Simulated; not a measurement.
# H4Cr2, PBE: a self-consistent calculation at fixed positions

Program: an electronic-structure code (development build), plane waves with its own PAW datasets. The cell is strained, with displaced atoms. It was generated, and needn't be a real material.

## Input

Lengths are in Å, energies in eV and positions fractional. Keys for the starting density, mixing and convergence are left out.

```yaml
crystal:
  lattice:
    - [-1.942496, 0.01531, 1.941266]
    - [1.930254, 0.009788, 1.929024]
    - [-0.005521, 3.892034, 0.025098]
  atoms:
    - { symbol: H, position: [0.019053, 0.510237, 0.252067] }
    - { symbol: H, position: [0.519185, 0.987509, 0.731014] }
    - { symbol: H, position: [0.018964, 0.491308, 0.757977] }
    - { symbol: H, position: [0.498782, 0.028749, 0.233477] }
    - { symbol: Cr, position: [0.996308, 0.982204, 0.03104] }
    - { symbol: Cr, position: [0.457773, 0.470779, 0.535652] }
kpoints:
  mp_grid: { grid: [7, 7, 5], shift: [0.0, 0.0, 0.0] }
magnetization:
  spin_polarized: false
scf:
  occupations: { method: fermi_dirac }
  lower_state_search: "off"
hamiltonian:
  pseudopotentials: { kind: paw }
  xc: pbe
basis:
  ecutwfc: 420
```

## Result

- Free energy: -6817.3464 eV per cell, -1136.2244 eV per atom (its zero depends on the PAW datasets)
- Energy extrapolated to zero smearing: -6817.2919 eV per cell
- Valence electrons: 32
- k-points at the start of the run: 123
- Spin: not polarised

Electrons near each atom are the smooth valence density's integral over a sphere (radii in Å: H 0.66, Cr 1.40). The spheres may overlap, only waves up to 11 Å⁻¹ are summed, and the values aren't ionic charges.

| Atom | Electrons |
|---|---|
| H 1 | 0.87 |
| H 2 | 0.88 |
| H 3 | 0.89 |
| H 4 | 0.87 |
| Cr 5 | 14.68 |
| Cr 6 | 14.73 |

Long-wave Fourier components of the smooth valence density, as the integral over the cell of the density times exp(-iG·r), in electrons:

| h k l | d, Å | Re | Im |
|---|---|---|---|
| 0 0 1 | 3.892 | 0.08 | 0.31 |
| 1 0 0 | 2.746 | 0.31 | -2.24 |
| 0 1 0 | 2.729 | 0.08 | -0.69 |
| 1 0 1 | 2.256 | 14.8 | -0.98 |
| 0 1 1 | 2.242 | 14.7 | -0.94 |
| 1 0 -1 | 2.232 | 13.8 | 5.09 |
| 0 1 -1 | 2.227 | 13.8 | 5.15 |
| 0 0 2 | 1.946 | 9.97 | -5.39 |
| 1 -1 0 | 1.936 | 11.0 | 0.07 |
| 1 1 0 | 1.935 | 10.3 | 3.85 |
| 1 1 1 | 1.742 | 0.21 | -1.60 |
| 1 -1 1 | 1.736 | -0.37 | -0.78 |
| 1 -1 -1 | 1.732 | 0.41 | -1.10 |
| 1 1 -1 | 1.724 | 0.80 | -1.63 |

This state isn't known to be the ground state. Spin polarisation was switched off, and a magnetic state may lie much lower.
